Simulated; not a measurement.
# Sr4OBr2, r2SCAN: a self-consistent calculation at fixed positions

Program: an electronic-structure code (development build), plane waves with its own PAW datasets. The cell is a known structure type with other elements put in, at an estimated volume. It was generated, and needn't be a real material.

## Input

Lengths are in Å, energies in eV and positions fractional. Keys for the starting density, mixing and convergence are left out.

```yaml
crystal:
  lattice:
    - [0.0, 4.964779, 0.0]
    - [4.964779, 0.0, 0.0]
    - [2.482389, 2.482389, -7.974043]
  atoms:
    - { symbol: Sr, position: [0.5, 0.0, 0.0] }
    - { symbol: Sr, position: [0.0, 0.5, 0.0] }
    - { symbol: Sr, position: [0.1553, 0.1553, 0.6894] }
    - { symbol: Sr, position: [0.8447, 0.8447, 0.3106] }
    - { symbol: O, position: [0.0, 0.0, 0.0] }
    - { symbol: Br, position: [0.3539, 0.3539, 0.2922] }
    - { symbol: Br, position: [0.6461, 0.6461, 0.7078] }
kpoints:
  mp_grid: { grid: [4, 4, 3], shift: [0.5, 0.5, 0.5] }
magnetization:
  spin_polarized: false
scf:
  occupations: { method: fermi_dirac }
  lower_state_search: "off"
hamiltonian:
  pseudopotentials: { kind: paw }
  xc: r2scan
basis:
  ecutwfc: 500
```

## Result

- Free energy: -20380.7617 eV per cell, -2911.5374 eV per atom (its zero depends on the PAW datasets)
- Energy extrapolated to zero smearing: -20380.6217 eV per cell
- Valence electrons: 60
- k-points at the start of the run: 16
- Spin: not polarised

Electrons near each atom are the smooth valence density's integral over a sphere (radii in Å: Sr 1.40, O 0.95, Br 1.40). The spheres may overlap, only waves up to 11 Å⁻¹ are summed, and the values aren't ionic charges.

| Atom | Electrons |
|---|---|
| Sr 1 | 8.21 |
| Sr 2 | 8.21 |
| Sr 3 | 8.07 |
| Sr 4 | 8.07 |
| O 5 | 5.72 |
| Br 6 | 6.09 |
| Br 7 | 6.09 |

Long-wave Fourier components of the smooth valence density, as its integral over the cell times exp(-iG·r), in electrons:

| h k l | d, Å | Re | Im |
|---|---|---|---|
| 0 0 1 | 7.974 | 13.5 | 0.00 |
| 0 1 0 | 4.740 | 7.22 | 0.00 |
| 0 1 1 | 4.740 | 7.22 | 0.00 |
| 1 0 0 | 4.740 | 7.22 | 0.00 |
| 1 0 1 | 4.740 | 7.22 | 0.00 |
| 0 0 2 | 3.987 | 1.41 | 0.00 |
| 1 0 2 | 3.628 | 1.22 | 0.00 |
| 0 1 2 | 3.628 | 1.22 | 0.00 |
| 0 1 -1 | 3.628 | 1.22 | 0.00 |
| 1 0 -1 | 3.628 | 1.22 | 0.00 |
| 1 1 1 | 3.511 | 12.1 | 0.00 |
| 1 -1 0 | 3.511 | 12.1 | 0.00 |
| 1 1 2 | 3.213 | -10.5 | 0.00 |
| 1 -1 1 | 3.213 | -10.5 | 0.00 |

This state isn't known to be the ground state.
